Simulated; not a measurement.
# EuB2Ir2, PBE +U: a self-consistent calculation at fixed positions

Program: an electronic-structure code (development build), plane waves with its own PAW datasets. The cell is a known structure type with other elements put in, at an estimated volume. It was generated, and needn't be a real material.

## Input

Lengths are in Å, energies in eV and positions fractional. Keys for the starting density, mixing and convergence are left out.

```yaml
crystal:
  lattice:
    - [0.0, 3.772631, 0.0]
    - [3.772631, 0.0, 0.0]
    - [1.886315, 1.886315, -4.680136]
  atoms:
    - { symbol: Eu, position: [0.0, 0.0, 0.0], spin: 7.0 }
    - { symbol: B, position: [0.3739, 0.3739, 0.2522] }
    - { symbol: B, position: [0.6261, 0.6261, 0.7478] }
    - { symbol: Ir, position: [0.75, 0.25, 0.5], spin: 1.0 }
    - { symbol: Ir, position: [0.25, 0.75, 0.5], spin: 1.0 }
kpoints:
  mp_grid: { grid: [5, 5, 4], shift: [0.5, 0.5, 0.0] }
magnetization:
  spin_polarized: true
scf:
  occupations: { method: fermi_dirac }
hamiltonian:
  pseudopotentials: { kind: paw }
  xc: pbe
  hubbard:
    sites: [{ species: Eu, l: f, u_eff: 7.42 }]
    projectors: all-electron-ortho-atomic
basis:
  ecutwfc: 420
```

## Result

- Free energy: -32950.2071 eV per cell, -6590.0414 eV per atom (its zero depends on the PAW datasets)
- Energy extrapolated to zero smearing: -32950.1673 eV per cell
- Valence electrons: 57
- k-points at the start of the run: 33
- Spin: collinear
- Total spin moment of the cell: about 7.1 μB

Electrons near each atom are the smooth valence density's integral over a sphere (radii in Å: Eu 1.40, B 1.15, Ir 1.40). The spheres may overlap, only waves up to 11 Å⁻¹ are summed, and the values aren't ionic charges. The spin moments are the program's own, from other spheres that don't overlap.

| Atom | Electrons | Spin moment, μB |
|---|---|---|
| Eu 1 | 15.12 | 6.81 |
| B 2 | 2.96 | 0.00 |
| B 3 | 2.96 | 0.00 |
| Ir 4 | 16.45 | -0.02 |
| Ir 5 | 16.45 | -0.02 |

Eigenvalues of the Hubbard occupation matrices (spin up; spin down):

- Eu 1 4f: 0.98 0.98 0.98 0.99 0.99 0.99 0.99; 0.00 0.00 0.00 0.00 0.00 0.00 0.00

Long-wave Fourier components of the smooth valence density, as the integral over the cell of the density times exp(-iG·r), in electrons:

| h k l | d, Å | Re | Im |
|---|---|---|---|
| 0 0 1 | 4.680 | -13.9 | 0.00 |
| 0 1 0 | 3.499 | 8.74 | 0.00 |
| 0 1 1 | 3.499 | 8.74 | 0.00 |
| 1 0 0 | 3.499 | 8.74 | 0.00 |
| 1 0 1 | 3.499 | 8.74 | 0.00 |
| 1 1 1 | 2.668 | -6.52 | 0.00 |
| 1 -1 0 | 2.668 | -6.53 | 0.00 |
| 0 1 2 | 2.404 | 9.05 | 0.00 |
| 0 1 -1 | 2.404 | 9.05 | 0.00 |
| 1 0 2 | 2.404 | 9.05 | 0.00 |
| 1 0 -1 | 2.404 | 9.05 | 0.00 |
| 0 0 2 | 2.340 | 20.4 | 0.00 |
| 1 1 0 | 2.318 | 21.9 | 0.00 |
| 1 1 2 | 2.318 | 21.9 | 0.00 |

This state isn't known to be the ground state.
